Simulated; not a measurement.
# DyPb3, r2SCAN: a self-consistent calculation at fixed positions

Program: an electronic-structure code (development build), plane waves with its own PAW datasets. The cell is a known structure type with other elements put in, then strained and with its atoms displaced. It was generated, and needn't be a real material.

## Input

Lengths are in Å, energies in eV and positions fractional. Keys for the starting density, mixing and convergence are left out.

```yaml
crystal:
  lattice:
    - [4.98353, 0.016411, 0.027476]
    - [0.016411, 4.882121, -0.032689]
    - [0.027476, -0.032689, 4.911342]
  atoms:
    - { symbol: Dy, position: [0.012624, 0.0137, 0.025045] }
    - { symbol: Pb, position: [0.989237, 0.502978, 0.482046] }
    - { symbol: Pb, position: [0.510237, 0.997296, 0.499091] }
    - { symbol: Pb, position: [0.506585, 0.486766, 0.002389] }
kpoints:
  mp_grid: { grid: [4, 4, 4], shift: [0.5, 0.0, 0.0] }
magnetization:
  spin_polarized: false
scf:
  occupations: { method: fermi_dirac, width: 0.1126 }
  lower_state_search: standard
hamiltonian:
  pseudopotentials: { kind: paw }
  xc: r2scan
basis:
  ecutwfc: 500
```

## Result

- Free energy: -46377.8184 eV per cell, -11594.4546 eV per atom (its zero depends on the PAW datasets)
- Energy extrapolated to zero smearing: -46377.6162 eV per cell
- Valence electrons: 62
- k-points at the start of the run: 32
- Spin: not polarised

Electrons near each atom are the smooth valence density's integral over a sphere (radii in Å: Dy 1.40, Pb 1.40). The spheres may overlap, only waves up to 11 Å⁻¹ are summed, and the values aren't ionic charges.

| Atom | Electrons |
|---|---|
| Dy 1 | 17.78 |
| Pb 2 | 12.05 |
| Pb 3 | 12.03 |
| Pb 4 | 12.03 |

Long-wave Fourier components of the smooth valence density, as its integral over the cell times exp(-iG·r), in electrons:

| h k l | d, Å | Re | Im |
|---|---|---|---|
| 1 0 0 | 4.983 | 5.46 | 0.58 |
| 0 0 1 | 4.911 | 5.36 | -4.00 |
| 0 1 0 | 4.882 | 5.47 | -1.91 |
| 1 0 1 | 3.518 | 4.94 | -4.87 |
| 1 1 0 | 3.499 | 5.01 | -1.95 |
| 0 1 -1 | 3.486 | 5.12 | -1.08 |
| 1 0 -1 | 3.478 | 5.12 | 1.12 |
| 1 -1 0 | 3.475 | 5.17 | -1.00 |
| 0 1 1 | 3.439 | 4.73 | -3.32 |
| 1 -1 1 | 2.860 | 33.1 | -1.95 |
| 1 1 -1 | 2.852 | 33.4 | -0.52 |
| 1 1 1 | 2.847 | 32.6 | -2.84 |
| 1 -1 -1 | 2.814 | 32.7 | 0.43 |
| 2 0 0 | 2.492 | 28.6 | -2.16 |

This state isn't known to be the ground state.
